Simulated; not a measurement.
# La4CuLiO8, PBE: a self-consistent calculation at fixed positions

Program: an electronic-structure code (development build), plane waves with its own PAW datasets. The cell matches entry 1000268 of the Crystallography Open Database, at 1.010 times its volume per atom.

## Input

Lengths are in Å, energies in eV and positions fractional. Keys for the starting density, mixing and convergence are left out.

```yaml
crystal:
  lattice:
    - [-5.270027, 0.0, 0.0]
    - [0.0, -5.269325, 0.0]
    - [0.0, 2.634662, 6.599902]
  atoms:
    - { symbol: La, position: [0.0, 0.3622, 0.7244] }
    - { symbol: La, position: [0.0, 0.6378, 0.2756] }
    - { symbol: La, position: [0.5, 0.8622, 0.7244] }
    - { symbol: La, position: [0.5, 0.1378, 0.2756] }
    - { symbol: Cu, position: [0.0, 0.0, 0.0] }
    - { symbol: Li, position: [0.5, 0.5, 0.0] }
    - { symbol: O, position: [0.752, 0.767, 0.0] }
    - { symbol: O, position: [0.248, 0.233, 0.0] }
    - { symbol: O, position: [0.752, 0.233, 0.0] }
    - { symbol: O, position: [0.248, 0.767, 0.0] }
    - { symbol: O, position: [0.0, 0.1808, 0.3616] }
    - { symbol: O, position: [0.0, 0.8192, 0.6384] }
    - { symbol: O, position: [0.5, 0.6808, 0.3616] }
    - { symbol: O, position: [0.5, 0.3192, 0.6384] }
kpoints:
  mp_grid: { grid: [4, 4, 3], shift: [0.0, 0.0, 0.5] }
magnetization:
  spin_polarized: false
scf:
  occupations: { method: fermi_dirac }
  lower_state_search: "off"
hamiltonian:
  pseudopotentials: { kind: paw }
  xc: pbe
basis:
  ecutwfc: 420
```

## Result

- Free energy: -36388.1679 eV per cell, -2599.1548 eV per atom (its zero depends on the PAW datasets)
- Energy extrapolated to zero smearing: -36388.1650 eV per cell
- Valence electrons: 114
- k-points at the start of the run: 21
- Spin: not polarised

Electrons near each atom are the smooth valence density's integral over a sphere (radii in Å: La 1.40, Cu 1.40, Li 1.40, O 0.95). The spheres may overlap, only waves up to 11 Å⁻¹ are summed, and the values aren't ionic charges.

| Atom | Electrons |
|---|---|
| La 1 | 8.22 |
| La 2 | 8.22 |
| La 3 | 8.23 |
| La 4 | 8.23 |
| Cu 5 | 20.44 |
| Li 6 | 3.98 |
| O 7 | 5.72 |
| O 8 | 5.72 |
| O 9 | 5.72 |
| O 10 | 5.72 |
| O 11 | 5.62 |
| O 12 | 5.62 |
| O 13 | 5.61 |
| O 14 | 5.61 |

Long-wave Fourier components of the smooth valence density, as the integral over the cell of the density times exp(-iG·r), in electrons:

| h k l | d, Å | Re | Im |
|---|---|---|---|
| 0 0 1 | 6.600 | 22.9 | 0.00 |
| 1 0 0 | 5.270 | 14.9 | 0.00 |
| 0 1 0 | 4.894 | 16.8 | 0.00 |
| 0 1 -1 | 4.894 | 16.8 | 0.00 |
| 1 0 1 | 4.118 | 14.2 | 0.00 |
| 1 0 -1 | 4.118 | 14.2 | 0.00 |
| 1 1 0 | 3.586 | 12.3 | 0.00 |
| 1 1 -1 | 3.586 | 12.3 | 0.00 |
| 1 -1 0 | 3.586 | 12.3 | 0.00 |
| 1 -1 1 | 3.586 | 12.3 | 0.00 |
| 0 1 1 | 3.377 | 15.1 | 0.00 |
| 0 1 -2 | 3.377 | 15.1 | 0.00 |
| 0 0 2 | 3.300 | 15.1 | 0.00 |
| 1 1 1 | 2.844 | 11.5 | 0.00 |

This state isn't known to be the ground state.
